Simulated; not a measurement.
# Na2K2Te2, r2SCAN: a self-consistent calculation at fixed positions

Program: an electronic-structure code (development build), plane waves with its own PAW datasets. The cell is a known structure type with other elements put in, at an estimated volume. It was generated, and needn't be a real material.

## Input

Lengths are in Å, energies in eV and positions fractional. Keys for the starting density, mixing and convergence are left out.

```yaml
crystal:
  lattice:
    - [2.354295, 4.077754, 0.0]
    - [-2.354295, 4.077754, 0.0]
    - [0.0, 0.0, 9.875267]
  atoms:
    - { symbol: Na, position: [0.3333, 0.3334, 0.25] }
    - { symbol: Na, position: [0.6666, 0.6667, 0.75] }
    - { symbol: K, position: [0.0, 0.0, 0.0] }
    - { symbol: K, position: [0.0, 0.0, 0.5] }
    - { symbol: Te, position: [0.3333, 0.3334, 0.75] }
    - { symbol: Te, position: [0.6666, 0.6667, 0.25] }
kpoints:
  mp_grid: { grid: [5, 5, 2], shift: [0.0, 0.0, 0.0] }
magnetization:
  spin_polarized: false
scf:
  occupations: { method: fermi_dirac }
  lower_state_search: "off"
hamiltonian:
  pseudopotentials: { kind: paw }
  xc: r2scan
basis:
  ecutwfc: 500
```

## Result

- Free energy: -20057.8460 eV per cell, -3342.9743 eV per atom (its zero depends on the PAW datasets)
- Energy extrapolated to zero smearing: -20057.8460 eV per cell
- Valence electrons: 68
- k-points at the start of the run: 18
- Spin: not polarised

Electrons near each atom are the smooth valence density's integral over a sphere (radii in Å: Na 1.40, K 1.40, Te 1.40). The spheres may overlap, only waves up to 11 Å⁻¹ are summed, and the values aren't ionic charges.

| Atom | Electrons |
|---|---|
| Na 1 | 8.51 |
| Na 2 | 8.51 |
| K 3 | 7.82 |
| K 4 | 7.82 |
| Te 5 | 14.29 |
| Te 6 | 14.29 |

Long-wave Fourier components of the smooth valence density, as the integral over the cell of the density times exp(-iG·r), in electrons:

| h k l | d, Å | Re | Im |
|---|---|---|---|
| 0 0 2 | 4.938 | -28.0 | 0.00 |
| 0 1 0 | 4.078 | -6.65 | 0.01 |
| 1 0 0 | 4.078 | -6.65 | -0.01 |
| 1 1 0 | 4.078 | -6.64 | 0.00 |
| 0 1 1 | 3.769 | 7.14 | 0.00 |
| 0 1 -1 | 3.769 | -7.14 | 0.00 |
| 1 0 1 | 3.769 | 7.14 | 0.00 |
| 1 0 -1 | 3.769 | -7.14 | 0.00 |
| 1 1 1 | 3.769 | -7.15 | 0.00 |
| 1 1 -1 | 3.769 | 7.15 | 0.00 |
| 0 1 2 | 3.144 | 27.1 | -0.01 |
| 0 1 -2 | 3.144 | 27.1 | -0.01 |
| 1 0 2 | 3.144 | 27.1 | 0.01 |
| 1 0 -2 | 3.144 | 27.1 | 0.01 |

This state isn't known to be the ground state.
